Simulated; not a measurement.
# AgF11ZnZr2, PBEsol: a self-consistent calculation at fixed positions

Program: an electronic-structure code (development build), plane waves with its own PAW datasets. The cell is a known structure type with other elements put in, at an estimated volume. It was generated, and needn't be a real material.

## Input

Lengths are in Å, energies in eV and positions fractional. Keys for the starting density, mixing and convergence are left out.

```yaml
crystal:
  lattice:
    - [4.677359, 3.49689, 0.0]
    - [4.677359, -3.49689, 0.0]
    - [3.387997, 0.0, -7.030324]
  atoms:
    - { symbol: Ag, position: [0.0, 0.0, 0.0] }
    - { symbol: F, position: [0.233, 0.8, 0.6902] }
    - { symbol: F, position: [0.2, 0.767, 0.3098] }
    - { symbol: F, position: [0.767, 0.2, 0.3098] }
    - { symbol: F, position: [0.8, 0.233, 0.6902] }
    - { symbol: Zn, position: [0.0, 0.0, 0.5] }
    - { symbol: F, position: [0.2777, 0.2777, 0.8882] }
    - { symbol: F, position: [0.7223, 0.7223, 0.1118] }
    - { symbol: F, position: [0.3369, 0.6631, 0.0] }
    - { symbol: F, position: [0.6631, 0.3369, 0.0] }
    - { symbol: Zr, position: [0.5068, 0.5068, 0.7637] }
    - { symbol: Zr, position: [0.4932, 0.4932, 0.2363] }
    - { symbol: F, position: [0.2556, 0.2556, 0.3457] }
    - { symbol: F, position: [0.7444, 0.7444, 0.6543] }
    - { symbol: F, position: [0.5, 0.5, 0.5] }
kpoints:
  mp_grid: { grid: [4, 4, 3], shift: [0.0, 0.0, 0.0] }
magnetization:
  spin_polarized: false
scf:
  occupations: { method: fermi_dirac, width: 0.049 }
  lower_state_search: "off"
hamiltonian:
  pseudopotentials: { kind: paw }
  xc: pbesol
basis:
  ecutwfc: 420
```

## Result

- Free energy: -27880.2718 eV per cell, -1858.6848 eV per atom (its zero depends on the PAW datasets)
- Energy extrapolated to zero smearing: -27880.2718 eV per cell
- Valence electrons: 132
- k-points at the start of the run: 17
- Spin: not polarised

Electrons near each atom are the smooth valence density's integral over a sphere (radii in Å: Ag 1.40, F 0.96, Zn 1.40, Zr 1.40). The spheres may overlap, only waves up to 11 Å⁻¹ are summed, and the values aren't ionic charges.

| Atom | Electrons |
|---|---|
| Ag 1 | 17.79 |
| F 2 | 6.71 |
| F 3 | 6.71 |
| F 4 | 6.71 |
| F 5 | 6.71 |
| Zn 6 | 10.90 |
| F 7 | 6.73 |
| F 8 | 6.73 |
| F 9 | 6.74 |
| F 10 | 6.74 |
| Zr 11 | 10.48 |
| Zr 12 | 10.48 |
| F 13 | 6.71 |
| F 14 | 6.71 |
| F 15 | 6.76 |

Long-wave Fourier components of the smooth valence density, as its integral over the cell times exp(-iG·r), in electrons:

| h k l | d, Å | Re | Im |
|---|---|---|---|
| 0 0 1 | 7.030 | 7.76 | 0.00 |
| 0 1 0 | 5.382 | -1.78 | 0.00 |
| 1 0 0 | 5.382 | -1.78 | 0.00 |
| 0 1 1 | 4.994 | -1.73 | 0.00 |
| 1 0 1 | 4.994 | -1.73 | 0.00 |
| 1 1 1 | 4.601 | 6.69 | 0.00 |
| 1 1 0 | 4.214 | 59.0 | 0.00 |
| 0 1 -1 | 3.796 | 3.05 | 0.00 |
| 1 0 -1 | 3.796 | 3.05 | 0.00 |
| 1 1 2 | 3.566 | 4.91 | 0.00 |
| 0 0 2 | 3.515 | 7.69 | 0.00 |
| 1 -1 0 | 3.497 | 38.7 | 0.00 |
| 0 1 2 | 3.407 | 41.6 | 0.00 |
| 1 0 2 | 3.407 | 41.6 | 0.00 |

This state isn't known to be the ground state.
